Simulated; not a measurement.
# LiAl2F6ClCu, r2SCAN: a self-consistent calculation at fixed positions

Program: an electronic-structure code (development build), plane waves with its own PAW datasets. The cell is a crystal's, with a point defect. It was generated, and needn't be a real material.

## Input

Lengths are in Å, energies in eV and positions fractional. Keys for the starting density, mixing and convergence are left out.

```yaml
crystal:
  lattice:
    - [5.421446, -0.008481, 0.027822]
    - [-2.718068, 4.700461, -0.034568]
    - [0.039041, -0.033472, 7.622412]
  atoms:
    - { symbol: Li, position: [0.014471, 0.987049, 0.995138] }
    - { symbol: Al, position: [0.328679, 0.665239, 0.009317] }
    - { symbol: Al, position: [0.664766, 0.337843, 0.012532] }
    - { symbol: F, position: [0.984952, 0.608172, 0.137041] }
    - { symbol: F, position: [0.356057, 0.351204, 0.131853] }
    - { symbol: F, position: [0.668741, 0.005451, 0.141526] }
    - { symbol: F, position: [0.384802, 0.006636, 0.873997] }
    - { symbol: F, position: [0.643065, 0.630518, 0.873768] }
    - { symbol: F, position: [0.016208, 0.379373, 0.866566] }
    - { symbol: Cl, position: [0.973899, 0.988299, 0.508415] }
    - { symbol: Cu, position: [0.260541, 0.671752, 0.577238] }
kpoints:
  mp_grid: { grid: [4, 4, 3], shift: [0.5, 0.0, 0.5] }
magnetization:
  spin_polarized: false
scf:
  occupations: { method: fermi_dirac }
  lower_state_search: "off"
hamiltonian:
  pseudopotentials: { kind: paw }
  xc: r2scan
basis:
  ecutwfc: 500
```

## Result

- Free energy: -13867.7637 eV per cell, -1260.7058 eV per atom (its zero depends on the PAW datasets)
- Energy extrapolated to zero smearing: -13867.7352 eV per cell
- Valence electrons: 77
- k-points at the start of the run: 24
- Spin: not polarised

Electrons near each atom are the smooth valence density's integral over a sphere (radii in Å: Li 1.40, Al 1.40, F 0.96, Cl 1.28, Cu 1.40). The spheres may overlap, only waves up to 11 Å⁻¹ are summed, and the values aren't ionic charges.

| Atom | Electrons |
|---|---|
| Li 1 | 2.70 |
| Al 2 | 2.45 |
| Al 3 | 2.73 |
| F 4 | 6.77 |
| F 5 | 6.75 |
| F 6 | 6.71 |
| F 7 | 6.74 |
| F 8 | 6.74 |
| F 9 | 6.74 |
| Cl 10 | 6.10 |
| Cu 11 | 17.84 |

Long-wave Fourier components of the smooth valence density, as its integral over the cell times exp(-iG·r), in electrons:

| h k l | d, Å | Re | Im |
|---|---|---|---|
| 0 0 1 | 7.622 | 11.4 | 7.87 |
| 1 -1 0 | 4.701 | -11.7 | 9.70 |
| 0 1 0 | 4.696 | -6.47 | 14.0 |
| 1 0 0 | 4.689 | 2.16 | -14.7 |
| 1 -1 1 | 4.025 | 2.75 | -14.7 |
| 0 1 -1 | 4.014 | 7.14 | -9.93 |
| 1 0 1 | 4.002 | 3.51 | 12.7 |
| 1 0 -1 | 3.986 | -13.4 | 14.9 |
| 0 1 1 | 3.983 | -7.74 | -17.1 |
| 1 -1 -1 | 3.978 | 9.60 | -1.62 |
| 0 0 2 | 3.811 | 13.8 | -13.5 |
| 1 -1 2 | 2.980 | 6.03 | 12.7 |
| 0 1 -2 | 2.972 | -8.26 | 2.56 |
| 1 0 2 | 2.964 | -7.29 | -9.32 |

This state isn't known to be the ground state.
